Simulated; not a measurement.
# Pa4, a composed functional: a self-consistent calculation at fixed positions

Program: an electronic-structure code (development build), plane waves with its own PAW datasets. The cell is strained, with displaced atoms. It was generated, and needn't be a real material.

## Input

Lengths are in Å, energies in eV and positions fractional. Keys for the starting density, mixing and convergence are left out.

```yaml
crystal:
  lattice:
    - [-2.02791, 6.010156, 1.566662]
    - [1.948768, 1.951272, 4.793747]
    - [1.961554, 1.996264, -1.621308]
  atoms:
    - { symbol: Pa, position: [0.973503, 0.997326, 0.016131] }
    - { symbol: Pa, position: [0.51357, 0.495701, 0.989887] }
    - { symbol: Pa, position: [0.500339, 0.999417, 0.503674] }
    - { symbol: Pa, position: [0.980568, 0.517725, 0.520705] }
kpoints:
  mp_grid: { grid: [3, 4, 6], shift: [0.0, 0.5, 0.5] }
magnetization:
  spin_polarized: false
scf:
  occupations: { method: gaussian, width: 0.1856 }
  lower_state_search: "off"
hamiltonian:
  pseudopotentials: { kind: paw }
  xc:
    exchange: { pbe: { weight: 1.0, kappa: 1.09, mu: 0.1902 } }
    correlation: pbe
basis:
  ecutwfc: 420
```

## Result

- Free energy: -54383.5235 eV per cell, -13595.8809 eV per atom (its zero depends on the PAW datasets)
- Energy extrapolated to zero smearing: -54383.4371 eV per cell
- Valence electrons: 52
- k-points at the start of the run: 36
- Spin: not polarised

Electrons near each atom are the smooth valence density's integral over a sphere (radii in Å: Pa 1.40). The spheres may overlap, only waves up to 11 Å⁻¹ are summed, and the values aren't ionic charges.

| Atom | Electrons |
|---|---|
| Pa 1 | 10.01 |
| Pa 2 | 10.00 |
| Pa 3 | 10.00 |
| Pa 4 | 10.01 |

Long-wave Fourier components of the smooth valence density, as its integral over the cell times exp(-iG·r), in electrons:

| h k l | d, Å | Re | Im |
|---|---|---|---|
| 1 0 0 | 5.670 | -0.17 | 3.65 |
| 1 1 0 | 4.972 | -0.17 | 1.00 |
| 0 1 0 | 4.969 | 0.06 | 0.94 |
| 1 0 1 | 3.123 | -0.01 | 0.35 |
| 2 1 0 | 3.122 | -0.21 | 1.79 |
| 1 -1 0 | 3.120 | 0.05 | -0.96 |
| 0 0 1 | 3.098 | 0.01 | 0.57 |
| 2 0 0 | 2.835 | 16.3 | 1.65 |
| 0 1 -1 | 2.795 | -0.02 | 0.59 |
| 1 1 1 | 2.788 | 16.1 | -0.21 |
| 1 2 0 | 2.765 | -0.10 | 0.49 |
| 1 -1 1 | 2.520 | 12.6 | 0.23 |
| 2 1 1 | 2.515 | -0.10 | 1.19 |
| 1 1 -1 | 2.495 | 12.2 | 1.00 |

This state isn't known to be the ground state.
